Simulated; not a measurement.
# AuCl, PBEsol with spin-orbit coupling: a self-consistent calculation at fixed positions

Program: an electronic-structure code (development build), plane waves with its own PAW datasets. The cell is a crystal's, with a point defect. It was generated, and needn't be a real material.

## Input

Lengths are in Å, energies in eV and positions fractional. Keys for the starting density, mixing and convergence are left out.

```yaml
crystal:
  lattice:
    - [3.478622, 0.01669, 0.067829]
    - [0.01669, 3.514342, 0.096167]
    - [0.067829, 0.096167, 3.624806]
  atoms:
    - { symbol: Au, position: [0.992056, 0.016367, 0.000422] }
    - { symbol: Cl, position: [0.520756, 0.501485, 0.464659] }
kpoints:
  mp_grid: { grid: [5, 5, 5], shift: [0.0, 0.5, 0.0] }
magnetization:
  noncollinear: true
  spin_orbit: true
scf:
  occupations: { method: gaussian, width: 0.0688 }
hamiltonian:
  pseudopotentials: { kind: paw_fr }
  xc: pbesol
basis:
  ecutwfc: 420
```

## Result

- Free energy: -14103.6129 eV per cell, -7051.8064 eV per atom (its zero depends on the PAW datasets)
- Energy extrapolated to zero smearing: -14103.6123 eV per cell
- Valence electrons: 26
- k-points at the start of the run: 63
- Spin: spinor wavefunctions, with every site's spin moment under 0.01 μB

Electrons near each atom are the smooth valence density's integral over a sphere (radii in Å: Au 1.40, Cl 1.28). The spheres may overlap, only waves up to 11 Å⁻¹ are summed, and the values aren't ionic charges.

| Atom | Electrons |
|---|---|
| Au 1 | 17.46 |
| Cl 2 | 6.04 |

Long-wave Fourier components of the smooth valence density, as the integral over the cell of the density times exp(-iG·r), in electrons:

| h k l | d, Å | Re | Im |
|---|---|---|---|
| 0 0 1 | 3.619 | 9.23 | -0.99 |
| 0 1 0 | 3.510 | 8.92 | -1.31 |
| 1 0 0 | 3.477 | 8.97 | 1.20 |
| 0 1 1 | 2.590 | 12.7 | -0.51 |
| 1 0 1 | 2.556 | 12.6 | 0.71 |
| 1 1 0 | 2.480 | 12.1 | -0.85 |
| 1 0 -1 | 2.461 | 11.8 | -0.33 |
| 1 -1 0 | 2.460 | 11.9 | 1.17 |
| 0 1 -1 | 2.455 | 11.9 | -1.51 |
| 1 1 1 | 2.111 | 6.18 | -0.56 |
| 1 -1 -1 | 2.045 | 5.96 | 1.64 |
| 1 -1 1 | 2.025 | 5.82 | 0.95 |
| 1 1 -1 | 1.987 | 5.84 | 0.12 |
| 0 0 2 | 1.809 | 6.77 | 0.37 |

This state isn't known to be the ground state.
